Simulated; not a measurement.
# K2Zn2Sb2Mo4Hf2, PBE: a self-consistent calculation at fixed positions

Program: an electronic-structure code (development build), plane waves with its own PAW datasets. The cell is a stack of two films. It was generated, and needn't be a real material.

## Input

Lengths are in Å, energies in eV and positions fractional. Keys for the starting density, mixing and convergence are left out.

```yaml
crystal:
  lattice:
    - [5.109271, -0.101116, 0.024]
    - [-2.467064, -4.218303, 0.007964]
    - [0.070529, -0.067745, 14.538053]
  atoms:
    - { symbol: K, position: [0.924975, 0.835027, 0.392038] }
    - { symbol: K, position: [0.883119, 0.760974, 0.083596] }
    - { symbol: Zn, position: [0.588651, 0.137109, 0.217407] }
    - { symbol: Zn, position: [0.224597, 0.461023, 0.542163] }
    - { symbol: Sb, position: [0.603884, 0.115084, 0.519099] }
    - { symbol: Sb, position: [0.32198, 0.462259, 0.235776] }
    - { symbol: Mo, position: [0.914894, 0.387264, 0.917165] }
    - { symbol: Mo, position: [0.375958, 0.419816, 0.943196] }
    - { symbol: Mo, position: [0.400885, 0.909281, 0.937238] }
    - { symbol: Mo, position: [0.539438, 0.212964, 0.744381] }
    - { symbol: Hf, position: [0.253716, 0.50202, 0.696054] }
    - { symbol: Hf, position: [0.88239, 0.858386, 0.799347] }
kpoints:
  mp_grid: { grid: [4, 4, 2], shift: [0.5, 0.0, 0.0] }
magnetization:
  spin_polarized: false
scf:
  occupations: { method: fermi_dirac }
  lower_state_search: "off"
hamiltonian:
  pseudopotentials: { kind: paw }
  xc: pbe
basis:
  ecutwfc: 420
```

## Result

- Free energy: -73941.7392 eV per cell, -6161.8116 eV per atom (its zero depends on the PAW datasets)
- Energy extrapolated to zero smearing: -73941.5850 eV per cell
- Valence electrons: 180
- k-points at the start of the run: 16
- Spin: not polarised

Electrons near each atom are the smooth valence density's integral over a sphere (radii in Å: K 1.40, Zn 1.40, Sb 1.40, Mo 1.40, Hf 1.40). The spheres may overlap, only waves up to 11 Å⁻¹ are summed, and the values aren't ionic charges.

| Atom | Electrons |
|---|---|
| K 1 | 7.86 |
| K 2 | 7.94 |
| Zn 3 | 11.01 |
| Zn 4 | 11.40 |
| Sb 5 | 13.01 |
| Sb 6 | 13.09 |
| Mo 7 | 12.97 |
| Mo 8 | 13.03 |
| Mo 9 | 12.97 |
| Mo 10 | 12.57 |
| Hf 11 | 24.09 |
| Hf 12 | 23.88 |

Long-wave Fourier components of the smooth valence density, as its integral over the cell times exp(-iG·r), in electrons:

| h k l | d, Å | Re | Im |
|---|---|---|---|
| 0 0 1 | 14.537 | 14.6 | 47.6 |
| 0 0 2 | 7.269 | -21.2 | 11.1 |
| 0 0 3 | 4.846 | -12.7 | 13.7 |
| 1 0 0 | 4.461 | -12.3 | -13.0 |
| 1 -1 0 | 4.306 | 3.26 | 19.6 |
| 1 0 1 | 4.280 | 10.0 | 17.0 |
| 0 1 0 | 4.266 | -15.5 | -7.57 |
| 1 0 -1 | 4.250 | -3.40 | -1.76 |
| 1 -1 1 | 4.132 | -4.05 | -8.53 |
| 1 -1 -1 | 4.125 | 16.3 | -18.2 |
| 0 1 1 | 4.104 | -1.83 | 1.41 |
| 0 1 -1 | 4.084 | 7.35 | 16.5 |
| 1 0 2 | 3.824 | -18.3 | 14.6 |
| 1 0 -2 | 3.781 | 17.6 | -11.7 |

This state isn't known to be the ground state.
